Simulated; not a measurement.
# F6KRb2Bi, r2SCAN: a self-consistent calculation at fixed positions

Program: an electronic-structure code (development build), plane waves with its own PAW datasets. The cell is strained, with displaced atoms. It was generated, and needn't be a real material.

## Input

Lengths are in Å, energies in eV and positions fractional. Keys for the starting density, mixing and convergence are left out.

```yaml
crystal:
  lattice:
    - [-0.003681, 4.670219, 4.674758]
    - [4.635619, 0.025431, 4.645645]
    - [4.684868, 4.690355, -0.023818]
  atoms:
    - { symbol: F, position: [0.797323, 0.208465, 0.24987] }
    - { symbol: F, position: [0.248455, 0.805481, 0.216094] }
    - { symbol: F, position: [0.245486, 0.802898, 0.762483] }
    - { symbol: F, position: [0.802939, 0.17608, 0.774636] }
    - { symbol: F, position: [0.289616, 0.195386, 0.771604] }
    - { symbol: F, position: [0.751029, 0.725302, 0.27562] }
    - { symbol: K, position: [0.499363, 0.505471, 0.49443] }
    - { symbol: Rb, position: [0.222619, 0.271929, 0.2421] }
    - { symbol: Rb, position: [0.78709, 0.755967, 0.677698] }
    - { symbol: Bi, position: [0.013905, 0.986674, 0.975643] }
kpoints:
  mp_grid: { grid: [4, 4, 4], shift: [0.5, 0.5, 0.5] }
magnetization:
  spin_polarized: false
scf:
  occupations: { method: fermi_dirac }
  lower_state_search: "off"
hamiltonian:
  pseudopotentials: { kind: paw }
  xc: r2scan
basis:
  ecutwfc: 500
```

## Result

- Free energy: -25376.4475 eV per cell, -2537.6448 eV per atom (its zero depends on the PAW datasets)
- Energy extrapolated to zero smearing: -25376.4475 eV per cell
- Valence electrons: 84
- k-points at the start of the run: 32
- Spin: not polarised

Electrons near each atom are the smooth valence density's integral over a sphere (radii in Å: F 0.96, K 1.40, Rb 1.40, Bi 1.40). The spheres may overlap, only waves up to 11 Å⁻¹ are summed, and the values aren't ionic charges.

| Atom | Electrons |
|---|---|
| F 1 | 6.72 |
| F 2 | 6.73 |
| F 3 | 6.85 |
| F 4 | 6.81 |
| F 5 | 6.71 |
| F 6 | 6.72 |
| K 7 | 7.98 |
| Rb 8 | 7.43 |
| Rb 9 | 7.44 |
| Bi 10 | 13.20 |

Long-wave Fourier components of the smooth valence density, as its integral over the cell times exp(-iG·r), in electrons:

| h k l | d, Å | Re | Im |
|---|---|---|---|
| 0 0 1 | 5.425 | 4.44 | 0.61 |
| 1 0 0 | 5.394 | 9.82 | -1.47 |
| 1 1 1 | 5.388 | 6.25 | 1.13 |
| 0 1 0 | 5.349 | 14.1 | 1.75 |
| 1 1 0 | 4.672 | 17.8 | -3.85 |
| 1 0 1 | 4.667 | 18.7 | -6.00 |
| 0 1 1 | 4.662 | 18.9 | 3.81 |
| 1 0 -1 | 3.319 | 10.7 | -5.87 |
| 1 1 2 | 3.315 | 11.1 | 7.37 |
| 2 1 1 | 3.304 | 11.6 | 2.13 |
| 0 1 -1 | 3.300 | 13.6 | -8.70 |
| 1 -1 0 | 3.282 | 13.6 | -1.74 |
| 1 2 1 | 3.281 | 12.1 | 1.99 |
| 0 1 2 | 2.828 | -0.42 | 4.41 |

This state isn't known to be the ground state.
